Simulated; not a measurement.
# Sn2As2, LDA with spin-orbit coupling: a self-consistent calculation at fixed positions

Program: an electronic-structure code (development build), plane waves with its own PAW datasets. The cell is strained, with displaced atoms. It was generated, and needn't be a real material.

## Input

Lengths are in Å, energies in eV and positions fractional. Keys for the starting density, mixing and convergence are left out.

```yaml
crystal:
  lattice:
    - [-2.960455, -0.109398, 2.897196]
    - [2.870551, -0.044596, 2.807292]
    - [0.064803, 5.773942, -0.153994]
  atoms:
    - { symbol: Sn, position: [0.960552, 0.999227, 0.99312] }
    - { symbol: Sn, position: [0.511315, 0.586717, 0.474719] }
    - { symbol: As, position: [0.005084, 0.937123, 0.548481] }
    - { symbol: As, position: [0.522007, 0.557064, 0.980055] }
kpoints:
  mp_grid: { grid: [4, 5, 3], shift: [0.5, 0.5, 0.5] }
magnetization:
  noncollinear: true
  spin_orbit: true
scf:
  occupations: { method: fermi_dirac }
hamiltonian:
  pseudopotentials: { kind: paw_fr }
  xc: lda
basis:
  ecutwfc: 420
```

## Result

- Free energy: -21310.1628 eV per cell, -5327.5407 eV per atom (its zero depends on the PAW datasets)
- Energy extrapolated to zero smearing: -21310.1312 eV per cell
- Valence electrons: 58
- k-points at the start of the run: 30
- Spin: spinor wavefunctions, with every site's spin moment under 0.01 μB

Electrons near each atom are the smooth valence density's integral over a sphere (radii in Å: Sn 1.40, As 1.40). The spheres may overlap, only waves up to 11 Å⁻¹ are summed, and the values aren't ionic charges.

| Atom | Electrons |
|---|---|
| Sn 1 | 12.32 |
| Sn 2 | 12.31 |
| As 3 | 14.18 |
| As 4 | 14.04 |

Long-wave Fourier components of the smooth valence density, as its integral over the cell times exp(-iG·r), in electrons:

| h k l | d, Å | Re | Im |
|---|---|---|---|
| 0 0 1 | 5.767 | 0.65 | 4.26 |
| 1 0 0 | 4.137 | -0.12 | 4.46 |
| 0 1 0 | 4.013 | 1.29 | 13.8 |
| 1 0 -1 | 3.450 | -3.42 | -0.34 |
| 0 1 -1 | 3.330 | -2.08 | -7.97 |
| 1 0 1 | 3.279 | -3.63 | 6.92 |
| 0 1 1 | 3.259 | -4.14 | -1.36 |
| 1 -1 0 | 2.914 | 33.4 | 3.58 |
| 0 0 2 | 2.883 | 32.8 | -0.07 |
| 1 1 0 | 2.848 | 31.5 | -3.72 |
| 1 -1 -1 | 2.623 | 0.21 | 1.19 |
| 1 1 -1 | 2.609 | 2.13 | -4.49 |
| 1 -1 1 | 2.579 | 2.85 | 6.89 |
| 1 1 1 | 2.502 | -0.23 | 1.25 |

This state isn't known to be the ground state.
